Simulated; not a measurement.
# TeCu2Na2O6, a composed functional: a self-consistent calculation at fixed positions

Program: an electronic-structure code (development build), plane waves with its own PAW datasets. The cell is a slab in vacuum. It was generated, and needn't be a real material.

## Input

Lengths are in Å, energies in eV and positions fractional. Keys for the starting density, mixing and convergence are left out.

```yaml
crystal:
  lattice:
    - [5.223553, 0.0, 0.0]
    - [-1.977397, 4.805142, 0.0]
    - [0.0, 0.0, 13.716306]
  atoms:
    - { symbol: Te, position: [0.140323, 0.154944, 0.145456] }
    - { symbol: Cu, position: [0.818959, 0.499277, 0.140937] }
    - { symbol: Cu, position: [0.475901, 0.814267, 0.136024] }
    - { symbol: Na, position: [0.535804, 0.200455, 0.345186] }
    - { symbol: Na, position: [0.177746, 0.58171, 0.34005] }
    - { symbol: O, position: [0.402691, 0.086167, 0.054456] }
    - { symbol: O, position: [0.216923, 0.879221, 0.228765] }
    - { symbol: O, position: [0.884122, 0.22431, 0.224653] }
    - { symbol: O, position: [0.094883, 0.41002, 0.058992] }
    - { symbol: O, position: [0.84208, 0.851473, 0.079459] }
    - { symbol: O, position: [0.450668, 0.470763, 0.206614] }
kpoints:
  mp_grid: { grid: [4, 4, 1], shift: [0.5, 0.5, 0.0] }
magnetization:
  spin_polarized: false
scf:
  occupations: { method: fermi_dirac, width: 0.0129 }
  lower_state_search: "off"
hamiltonian:
  pseudopotentials: { kind: paw }
  xc: { exchange: r2scan, correlation: pbe }
basis:
  ecutwfc: 500
```

## Result

- Free energy: -26637.9360 eV per cell, -2421.6305 eV per atom (its zero depends on the PAW datasets)
- Energy extrapolated to zero smearing: -26637.9359 eV per cell
- Valence electrons: 108
- k-points at the start of the run: 8
- Spin: not polarised

Electrons near each atom are the smooth valence density's integral over a sphere (radii in Å: Te 1.40, Cu 1.40, Na 1.40, O 0.95). The spheres may overlap, only waves up to 11 Å⁻¹ are summed, and the values aren't ionic charges.

| Atom | Electrons |
|---|---|
| Te 1 | 15.28 |
| Cu 2 | 18.76 |
| Cu 3 | 18.86 |
| Na 4 | 8.23 |
| Na 5 | 8.35 |
| O 6 | 5.62 |
| O 7 | 5.74 |
| O 8 | 5.81 |
| O 9 | 5.72 |
| O 10 | 5.71 |
| O 11 | 5.76 |

Long-wave Fourier components of the smooth valence density, as its integral over the cell times exp(-iG·r), in electrons:

| h k l | d, Å | Re | Im |
|---|---|---|---|
| 0 0 1 | 13.716 | 43.9 | -79.8 |
| 0 0 2 | 6.858 | -20.3 | -52.0 |
| 1 0 0 | 4.830 | -2.73 | -6.96 |
| 0 1 0 | 4.805 | -4.78 | -2.29 |
| 0 0 3 | 4.572 | -27.4 | -24.8 |
| 1 0 1 | 4.556 | -2.52 | 5.12 |
| 1 0 -1 | 4.556 | 7.77 | 0.04 |
| 0 1 1 | 4.535 | 0.58 | 9.00 |
| 0 1 -1 | 4.535 | 3.82 | -1.33 |
| 1 -1 0 | 4.328 | -13.4 | -1.07 |
| 1 -1 1 | 4.128 | 2.45 | 12.8 |
| 1 -1 -1 | 4.128 | 4.46 | -8.35 |
| 1 0 2 | 3.949 | 7.99 | -0.20 |
| 1 0 -2 | 3.949 | -5.47 | 5.65 |

This state isn't known to be the ground state.
